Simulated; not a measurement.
# O12Li8Si4, r2SCAN: a self-consistent calculation at fixed positions

Program: an electronic-structure code (development build), plane waves with its own PAW datasets. The cell is disordered. It was generated, and needn't be a real material.

## Input

Lengths are in Å, energies in eV and positions fractional. Keys for the starting density, mixing and convergence are left out.

```yaml
crystal:
  lattice:
    - [6.346373, -0.908649, -0.101146]
    - [1.164537, 6.633415, -0.026663]
    - [-0.320507, -1.051936, 6.113055]
  atoms:
    - { symbol: O, position: [0.534447, 0.545716, 0.636266] }
    - { symbol: O, position: [0.70085, 0.01017, 0.843331] }
    - { symbol: O, position: [0.000899, 0.150088, 0.416162] }
    - { symbol: O, position: [0.488662, 0.928689, 0.430807] }
    - { symbol: O, position: [0.465703, 0.153356, 0.092844] }
    - { symbol: O, position: [0.251989, 0.043197, 0.339091] }
    - { symbol: O, position: [0.168972, 0.918167, 0.552998] }
    - { symbol: O, position: [0.93942, 0.92422, 0.224689] }
    - { symbol: O, position: [0.029739, 0.41779, 0.841559] }
    - { symbol: O, position: [0.284406, 0.952326, 0.022583] }
    - { symbol: O, position: [0.763728, 0.137558, 0.243304] }
    - { symbol: O, position: [0.7299, 0.747807, 0.599874] }
    - { symbol: Li, position: [0.190425, 0.538653, 0.578081] }
    - { symbol: Li, position: [0.277567, 0.187909, 0.766146] }
    - { symbol: Li, position: [0.811638, 0.435624, 0.443644] }
    - { symbol: Li, position: [0.614198, 0.854391, 0.103575] }
    - { symbol: Li, position: [0.703569, 0.318239, 0.798147] }
    - { symbol: Li, position: [0.155269, 0.321011, 0.170656] }
    - { symbol: Li, position: [0.999955, 0.843708, 0.828437] }
    - { symbol: Li, position: [0.39042, 0.542552, 0.955664] }
    - { symbol: Si, position: [0.461788, 0.275502, 0.428783] }
    - { symbol: Si, position: [0.867116, 0.569042, 0.104575] }
    - { symbol: Si, position: [0.437524, 0.842119, 0.730563] }
    - { symbol: Si, position: [0.196269, 0.732577, 0.258314] }
kpoints:
  mp_grid: { grid: [3, 3, 3], shift: [0.5, 0.0, 0.5] }
magnetization:
  spin_polarized: false
scf:
  occupations: { method: fermi_dirac }
  lower_state_search: "off"
hamiltonian:
  pseudopotentials: { kind: paw }
  xc: r2scan
basis:
  ecutwfc: 500
```

## Result

- Free energy: -10993.5953 eV per cell, -458.0665 eV per atom (its zero depends on the PAW datasets)
- Energy extrapolated to zero smearing: -10993.4834 eV per cell
- Valence electrons: 112
- k-points at the start of the run: 14
- Spin: not polarised

Electrons near each atom are the smooth valence density's integral over a sphere (radii in Å: O 0.95, Li 1.40, Si 1.40). The spheres may overlap, only waves up to 11 Å⁻¹ are summed, and the values aren't ionic charges.

| Atom | Electrons |
|---|---|
| O 1 | 5.58 |
| O 2 | 5.46 |
| O 3 | 5.41 |
| O 4 | 5.50 |
| O 5 | 5.47 |
| O 6 | 5.54 |
| O 7 | 5.59 |
| O 8 | 5.48 |
| O 9 | 5.56 |
| O 10 | 5.51 |
| O 11 | 5.38 |
| O 12 | 5.42 |
| Li 13 | 2.87 |
| Li 14 | 2.84 |
| Li 15 | 2.97 |
| Li 16 | 3.15 |
| Li 17 | 2.82 |
| Li 18 | 2.87 |
| Li 19 | 2.80 |
| Li 20 | 2.76 |
| Si 21 | 3.24 |
| Si 22 | 3.17 |
| Si 23 | 3.48 |
| Si 24 | 3.38 |

Long-wave Fourier components of the smooth valence density, as the integral over the cell of the density times exp(-iG·r), in electrons:

| h k l | d, Å | Re | Im |
|---|---|---|---|
| 0 1 0 | 6.623 | 23.9 | -0.13 |
| 1 0 0 | 6.404 | -2.25 | -3.02 |
| 0 0 1 | 6.106 | -6.35 | -4.80 |
| 0 1 -1 | 4.951 | 7.33 | 12.1 |
| 1 1 0 | 4.661 | -3.26 | -7.56 |
| 1 -1 0 | 4.549 | -1.53 | -2.41 |
| 1 0 -1 | 4.505 | 2.77 | 5.41 |
| 1 0 1 | 4.339 | -4.31 | -4.48 |
| 0 1 1 | 4.136 | -7.66 | -21.7 |
| 1 1 -1 | 4.013 | -7.56 | 15.9 |
| 1 -1 1 | 3.828 | -14.0 | 2.62 |
| 1 -1 -1 | 3.491 | -4.49 | -1.86 |
| 1 1 1 | 3.459 | -5.98 | 9.18 |
| 0 2 0 | 3.312 | 15.9 | 4.34 |

This state isn't known to be the ground state.
